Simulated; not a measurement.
# Au6Ge2Sr2, a composed functional: a self-consistent calculation at fixed positions

Program: an electronic-structure code (development build), plane waves with its own PAW datasets. The cell is a slab in vacuum. It was generated, and needn't be a real material.

## Input

Lengths are in Å, energies in eV and positions fractional. Keys for the starting density, mixing and convergence are left out.

```yaml
crystal:
  lattice:
    - [5.639489, 0.0, 0.0]
    - [-0.040531, -6.308609, 0.0]
    - [0.0, 0.0, 22.24466679]
  atoms:
    - { symbol: Au, position: [0.489297, 0.489476, 0.47986451] }
    - { symbol: Au, position: [0.483824, 0.997951, 0.46622764] }
    - { symbol: Au, position: [0.488141, 0.014614, 0.61788594] }
    - { symbol: Au, position: [0.522571, 0.516265, 0.60124802] }
    - { symbol: Au, position: [0.836725, 0.243646, 0.53341102] }
    - { symbol: Au, position: [0.231538, 0.765317, 0.40758507] }
    - { symbol: Ge, position: [0.263037, 0.268805, 0.54730762] }
    - { symbol: Ge, position: [0.753675, 0.783796, 0.38211406] }
    - { symbol: Sr, position: [0.009436, 0.771849, 0.54332814] }
    - { symbol: Sr, position: [0.043736, 0.192612, 0.39061237] }
kpoints:
  mp_grid: { grid: [3, 3, 1], shift: [0.0, 0.0, 0.0] }
magnetization:
  spin_polarized: false
scf:
  occupations: { method: gaussian, width: 0.0321 }
  lower_state_search: "off"
hamiltonian:
  pseudopotentials: { kind: paw }
  xc: { exchange: { pbe: 0.58, slater: 0.42 }, correlation: pbesol }
efield:
  axis: 3
  dipole_correction: true
basis:
  ecutwfc: 420
```

## Result

- Free energy: -93526.7839 eV per cell, -9352.6784 eV per atom (its zero depends on the PAW datasets)
- Energy extrapolated to zero smearing: -93526.7809 eV per cell
- Valence electrons: 162
- k-points at the start of the run: 5
- Spin: not polarised

Electrons near each atom are the smooth valence density's integral over a sphere (radii in Å: Au 1.40, Ge 1.40, Sr 1.40). The spheres may overlap, only waves up to 11 Å⁻¹ are summed, and the values aren't ionic charges.

| Atom | Electrons |
|---|---|
| Au 1 | 17.89 |
| Au 2 | 17.91 |
| Au 3 | 17.70 |
| Au 4 | 17.80 |
| Au 5 | 17.89 |
| Au 6 | 17.95 |
| Ge 7 | 13.22 |
| Ge 8 | 12.63 |
| Sr 9 | 7.95 |
| Sr 10 | 8.00 |

Long-wave Fourier components of the smooth valence density, as its integral over the cell times exp(-iG·r), in electrons:

| h k l | d, Å | Re | Im |
|---|---|---|---|
| 0 0 1 | 22.245 | -141 | 2.30 |
| 0 0 2 | 11.122 | 87.5 | -4.03 |
| 0 0 3 | 7.415 | -27.2 | 4.85 |
| 0 1 0 | 6.309 | 7.46 | -0.30 |
| 0 1 1 | 6.069 | 13.6 | -0.47 |
| 0 1 -1 | 6.069 | -22.5 | 8.51 |
| 1 0 0 | 5.639 | -41.0 | -6.31 |
| 0 0 4 | 5.561 | -15.7 | -4.93 |
| 0 1 2 | 5.487 | -32.0 | -4.50 |
| 0 1 -2 | 5.487 | 27.0 | -21.7 |
| 1 0 1 | 5.466 | 33.1 | -11.1 |
| 1 0 -1 | 5.466 | 37.2 | 23.5 |
| 1 0 2 | 5.030 | -15.9 | 17.0 |
| 1 0 -2 | 5.030 | -25.5 | -27.9 |

This state isn't known to be the ground state.
